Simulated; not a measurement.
# Li4Se8Ga4, r2SCAN: a self-consistent calculation at fixed positions

Program: an electronic-structure code (development build), plane waves with its own PAW datasets. The cell is strained, with displaced atoms. It was generated, and needn't be a real material.

## Input

Lengths are in Å, energies in eV and positions fractional. Keys for the starting density, mixing and convergence are left out.

```yaml
crystal:
  lattice:
    - [6.768712, -0.028028, 0.105836]
    - [-0.033791, 8.103127, -0.287205]
    - [0.101235, -0.22786, 6.598289]
  atoms:
    - { symbol: Li, position: [0.395925, 0.871565, 0.107696] }
    - { symbol: Li, position: [0.589637, 0.118512, 0.622225] }
    - { symbol: Li, position: [0.090884, 0.381923, 0.608364] }
    - { symbol: Li, position: [0.928814, 0.614612, 0.134583] }
    - { symbol: Se, position: [0.907974, 0.637684, 0.50487] }
    - { symbol: Se, position: [0.119947, 0.380039, 0.015063] }
    - { symbol: Se, position: [0.594512, 0.132661, 0.001757] }
    - { symbol: Se, position: [0.401921, 0.853146, 0.494094] }
    - { symbol: Se, position: [0.054015, 0.871551, 0.989446] }
    - { symbol: Se, position: [0.938844, 0.108019, 0.496715] }
    - { symbol: Se, position: [0.435552, 0.381655, 0.460523] }
    - { symbol: Se, position: [0.591899, 0.619666, 0.989264] }
    - { symbol: Ga, position: [0.078622, 0.860065, 0.607108] }
    - { symbol: Ga, position: [0.919206, 0.122987, 0.120067] }
    - { symbol: Ga, position: [0.436478, 0.361344, 0.126207] }
    - { symbol: Ga, position: [0.572734, 0.598626, 0.609588] }
kpoints:
  mp_grid: { grid: [3, 3, 3], shift: [0.0, 0.5, 0.5] }
magnetization:
  spin_polarized: false
scf:
  occupations: { method: fermi_dirac }
  lower_state_search: "off"
hamiltonian:
  pseudopotentials: { kind: paw }
  xc: r2scan
basis:
  ecutwfc: 500
```

## Result

- Free energy: -59821.8706 eV per cell, -3738.8669 eV per atom (its zero depends on the PAW datasets)
- Energy extrapolated to zero smearing: -59821.8706 eV per cell
- Valence electrons: 192
- k-points at the start of the run: 14
- Spin: not polarised

Electrons near each atom are the smooth valence density's integral over a sphere (radii in Å: Li 1.40, Se 1.40, Ga 1.40). The spheres may overlap, only waves up to 11 Å⁻¹ are summed, and the values aren't ionic charges.

| Atom | Electrons |
|---|---|
| Li 1 | 2.80 |
| Li 2 | 2.75 |
| Li 3 | 2.75 |
| Li 4 | 2.98 |
| Se 5 | 15.31 |
| Se 6 | 15.17 |
| Se 7 | 15.26 |
| Se 8 | 15.19 |
| Se 9 | 15.16 |
| Se 10 | 15.16 |
| Se 11 | 15.43 |
| Se 12 | 15.10 |
| Ga 13 | 12.35 |
| Ga 14 | 12.08 |
| Ga 15 | 12.51 |
| Ga 16 | 12.25 |

Long-wave Fourier components of the smooth valence density, as the integral over the cell of the density times exp(-iG·r), in electrons:

| h k l | d, Å | Re | Im |
|---|---|---|---|
| 0 1 0 | 8.088 | -2.90 | 2.32 |
| 1 0 0 | 6.766 | 0.07 | 0.84 |
| 0 0 1 | 6.584 | -1.19 | -5.35 |
| 0 1 -1 | 5.290 | 22.0 | -24.0 |
| 1 -1 0 | 5.207 | 30.0 | -5.19 |
| 1 1 0 | 5.173 | 29.2 | 7.42 |
| 0 1 1 | 4.940 | -20.1 | -21.0 |
| 1 0 1 | 4.792 | -3.17 | 5.30 |
| 1 0 -1 | 4.648 | 1.18 | -0.07 |
| 1 -1 1 | 4.227 | 7.46 | 8.24 |
| 1 1 -1 | 4.110 | -15.5 | 13.7 |
| 0 2 0 | 4.044 | -1.36 | 0.23 |
| 1 1 1 | 4.026 | 3.16 | 14.3 |
| 1 -1 -1 | 3.955 | -8.41 | 11.9 |

This state isn't known to be the ground state.
